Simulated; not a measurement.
# Fe2Cr4O8, a composed functional: a self-consistent calculation at fixed positions

Program: an electronic-structure code (development build), plane waves with its own PAW datasets. The cell is strained, with displaced atoms. It was generated, and needn't be a real material.

## Input

Lengths are in Å, energies in eV and positions fractional. Keys for the starting density, mixing and convergence are left out.

```yaml
crystal:
  lattice:
    - [2.910551, 0.031975, 0.007318]
    - [1.402506, -4.806474, 0.026582]
    - [-0.024746, 0.046965, -9.939049]
  atoms:
    - { symbol: Fe, position: [0.108968, 0.7933, 0.747182] }
    - { symbol: Fe, position: [0.882364, 0.221248, 0.254085] }
    - { symbol: Cr, position: [0.384487, 0.245318, 0.930104] }
    - { symbol: Cr, position: [0.626075, 0.744786, 0.432792] }
    - { symbol: Cr, position: [0.63015, 0.734419, 0.075426] }
    - { symbol: Cr, position: [0.359066, 0.250745, 0.567765] }
    - { symbol: O, position: [0.005099, 0.988289, 0.010711] }
    - { symbol: O, position: [0.997048, 0.994594, 0.50232] }
    - { symbol: O, position: [0.452396, 0.061352, 0.75821] }
    - { symbol: O, position: [0.548216, 0.942108, 0.248832] }
    - { symbol: O, position: [0.243179, 0.498966, 0.385259] }
    - { symbol: O, position: [0.751696, 0.526203, 0.883063] }
    - { symbol: O, position: [0.745489, 0.538066, 0.606016] }
    - { symbol: O, position: [0.284807, 0.451488, 0.114767] }
kpoints:
  mp_grid: { grid: [6, 4, 2], shift: [0.5, 0.0, 0.0] }
magnetization:
  spin_polarized: false
scf:
  occupations: { method: fermi_dirac, width: 0.098 }
  lower_state_search: "off"
hamiltonian:
  pseudopotentials: { kind: paw }
  xc: { exchange: r2scan, correlation: pbesol }
basis:
  ecutwfc: 500
```

## Result

- Free energy: -27079.5586 eV per cell, -1934.2542 eV per atom (its zero depends on the PAW datasets)
- Energy extrapolated to zero smearing: -27079.2186 eV per cell
- Valence electrons: 136
- k-points at the start of the run: 24
- Spin: not polarised

Electrons near each atom are the smooth valence density's integral over a sphere (radii in Å: Fe 1.40, Cr 1.40, O 0.95). The spheres may overlap, only waves up to 11 Å⁻¹ are summed, and the values aren't ionic charges.

| Atom | Electrons |
|---|---|
| Fe 1 | 15.53 |
| Fe 2 | 15.47 |
| Cr 3 | 13.81 |
| Cr 4 | 14.15 |
| Cr 5 | 13.82 |
| Cr 6 | 13.71 |
| O 7 | 5.75 |
| O 8 | 5.78 |
| O 9 | 5.78 |
| O 10 | 5.76 |
| O 11 | 5.75 |
| O 12 | 5.69 |
| O 13 | 5.73 |
| O 14 | 5.73 |

Long-wave Fourier components of the smooth valence density, as its integral over the cell times exp(-iG·r), in electrons:

| h k l | d, Å | Re | Im |
|---|---|---|---|
| 0 0 1 | 9.939 | -0.95 | -0.87 |
| 0 0 2 | 4.969 | 5.32 | -0.62 |
| 0 1 0 | 4.821 | 4.58 | 0.65 |
| 0 1 -1 | 4.354 | 5.56 | -3.24 |
| 0 1 1 | 4.322 | -5.10 | 0.25 |
| 0 1 -2 | 3.477 | -9.38 | 0.46 |
| 0 1 2 | 3.444 | -7.44 | 0.50 |
| 0 0 3 | 3.313 | -2.13 | -0.57 |
| 1 0 0 | 2.803 | -8.46 | 0.53 |
| 1 1 0 | 2.769 | -9.42 | -0.66 |
| 0 1 -3 | 2.743 | -49.0 | 0.30 |
| 0 1 3 | 2.718 | 49.0 | -0.61 |
| 1 0 -1 | 2.699 | -18.0 | -0.32 |
| 1 0 1 | 2.696 | 14.3 | 1.25 |

This state isn't known to be the ground state.
